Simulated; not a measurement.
# KCd4P3, PBE: a self-consistent calculation at fixed positions

Program: an electronic-structure code (development build), plane waves with its own PAW datasets. The cell is a slab in vacuum. It was generated, and needn't be a real material.

## Input

Lengths are in Å, energies in eV and positions fractional. Keys for the starting density, mixing and convergence are left out.

```yaml
crystal:
  lattice:
    - [12.140701, 0.0, 0.0]
    - [0.866293, -4.257522, 0.0]
    - [0.0, 0.0, 11.84733]
  atoms:
    - { symbol: K, position: [0.482663, 0.347574, 0.092246] }
    - { symbol: Cd, position: [0.222016, 0.459785, 0.301461] }
    - { symbol: Cd, position: [0.680746, 0.717568, 0.211677] }
    - { symbol: Cd, position: [0.889006, 0.630896, 0.031786] }
    - { symbol: Cd, position: [0.079263, 0.976453, 0.177123] }
    - { symbol: P, position: [0.687231, 0.749624, 0.033615] }
    - { symbol: P, position: [0.282189, 0.877619, 0.184771] }
    - { symbol: P, position: [0.96661, 0.5886, 0.250348] }
kpoints:
  mp_grid: { grid: [2, 4, 1], shift: [0.0, 0.0, 0.0] }
magnetization:
  spin_polarized: false
scf:
  occupations: { method: fermi_dirac }
  lower_state_search: "off"
hamiltonian:
  pseudopotentials: { kind: paw }
  xc: pbe
basis:
  ecutwfc: 420
```

## Result

- Free energy: -36818.4157 eV per cell, -4602.3020 eV per atom (its zero depends on the PAW datasets)
- Energy extrapolated to zero smearing: -36818.3529 eV per cell
- Valence electrons: 104
- k-points at the start of the run: 6
- Spin: not polarised

Electrons near each atom are the smooth valence density's integral over a sphere (radii in Å: K 1.40, Cd 1.40, P 1.39). The spheres may overlap, only waves up to 11 Å⁻¹ are summed, and the values aren't ionic charges.

| Atom | Electrons |
|---|---|
| K 1 | 7.82 |
| Cd 2 | 18.65 |
| Cd 3 | 18.89 |
| Cd 4 | 18.69 |
| Cd 5 | 18.81 |
| P 6 | 4.69 |
| P 7 | 4.37 |
| P 8 | 4.17 |

Long-wave Fourier components of the smooth valence density, as its integral over the cell times exp(-iG·r), in electrons:

| h k l | d, Å | Re | Im |
|---|---|---|---|
| 1 0 0 | 11.897 | 20.5 | 1.54 |
| 0 0 1 | 11.847 | 39.7 | -73.2 |
| 1 0 1 | 8.395 | 0.18 | 7.42 |
| 1 0 -1 | 8.395 | 19.1 | 31.3 |
| 2 0 0 | 5.949 | -11.1 | -15.2 |
| 0 0 2 | 5.924 | -24.5 | -30.0 |
| 2 0 1 | 5.316 | -13.5 | 21.7 |
| 2 0 -1 | 5.316 | 36.1 | -5.61 |
| 1 0 2 | 5.303 | 13.0 | 15.3 |
| 1 0 -2 | 5.303 | -13.6 | 24.0 |
| 1 1 0 | 4.289 | -21.3 | 4.29 |
| 0 1 0 | 4.258 | -17.8 | 27.5 |
| 2 0 2 | 4.197 | 12.4 | 19.3 |
| 2 0 -2 | 4.197 | 23.7 | 49.3 |

This state isn't known to be the ground state.
